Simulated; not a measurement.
# Sm4Be4P4, r2SCAN: a self-consistent calculation at fixed positions

Program: an electronic-structure code (development build), plane waves with its own PAW datasets. The cell is disordered. It was generated, and needn't be a real material.

## Input

Lengths are in Å, energies in eV and positions fractional. Keys for the starting density, mixing and convergence are left out.

```yaml
crystal:
  lattice:
    - [6.476551, -1.200541, -0.58451]
    - [-1.006618, 5.747465, 0.557295]
    - [-0.032247, -0.731248, 7.100955]
  atoms:
    - { symbol: Sm, position: [0.191882, 0.766252, 0.330363] }
    - { symbol: Sm, position: [0.208236, 0.015018, 0.820439] }
    - { symbol: Sm, position: [0.655272, 0.799522, 0.89457] }
    - { symbol: Sm, position: [0.766385, 0.330061, 0.63937] }
    - { symbol: Be, position: [0.94118, 0.031278, 0.446923] }
    - { symbol: Be, position: [0.241898, 0.567337, 0.688451] }
    - { symbol: Be, position: [0.638654, 0.97767, 0.267182] }
    - { symbol: Be, position: [0.007397, 0.538267, 0.978751] }
    - { symbol: P, position: [0.304689, 0.44187, 0.075798] }
    - { symbol: P, position: [0.55794, 0.327978, 0.263973] }
    - { symbol: P, position: [0.957532, 0.189589, 0.145154] }
    - { symbol: P, position: [0.563852, 0.660931, 0.48892] }
kpoints:
  mp_grid: { grid: [3, 4, 3], shift: [0.0, 0.5, 0.0] }
magnetization:
  spin_polarized: false
scf:
  occupations: { method: fermi_dirac }
  lower_state_search: standard
hamiltonian:
  pseudopotentials: { kind: paw }
  xc: r2scan
basis:
  ecutwfc: 500
```

## Result

- Free energy: -36421.7903 eV per cell, -3035.1492 eV per atom (its zero depends on the PAW datasets)
- Energy extrapolated to zero smearing: -36421.5058 eV per cell
- Valence electrons: 92
- k-points at the start of the run: 18
- Spin: not polarised

Electrons near each atom are the smooth valence density's integral over a sphere (radii in Å: Sm 1.40, Be 1.31, P 1.39). The spheres may overlap, only waves up to 11 Å⁻¹ are summed, and the values aren't ionic charges.

| Atom | Electrons |
|---|---|
| Sm 1 | 13.72 |
| Sm 2 | 13.69 |
| Sm 3 | 13.76 |
| Sm 4 | 13.75 |
| Be 5 | 1.69 |
| Be 6 | 1.59 |
| Be 7 | 1.94 |
| Be 8 | 1.83 |
| P 9 | 4.66 |
| P 10 | 4.44 |
| P 11 | 4.59 |
| P 12 | 4.46 |

Long-wave Fourier components of the smooth valence density, as its integral over the cell times exp(-iG·r), in electrons:

| h k l | d, Å | Re | Im |
|---|---|---|---|
| 0 0 1 | 7.115 | 2.30 | 9.61 |
| 1 0 0 | 6.163 | -0.64 | -0.67 |
| 0 1 0 | 5.478 | 6.10 | 8.57 |
| 1 -1 0 | 5.092 | -6.01 | -4.80 |
| 1 0 -1 | 4.857 | 9.65 | -1.08 |
| 1 0 1 | 4.482 | -13.9 | -4.93 |
| 0 1 -1 | 4.412 | 2.58 | -2.32 |
| 0 1 1 | 4.272 | 14.7 | 10.8 |
| 1 -1 -1 | 4.212 | 12.7 | 2.18 |
| 1 -1 1 | 4.073 | 19.9 | 15.3 |
| 0 0 2 | 3.558 | -9.98 | 12.7 |
| 1 1 0 | 3.519 | 13.3 | -14.4 |
| 1 1 -1 | 3.243 | -33.5 | 7.20 |
| 2 -1 0 | 3.220 | -21.5 | -5.55 |

This state isn't known to be the ground state.
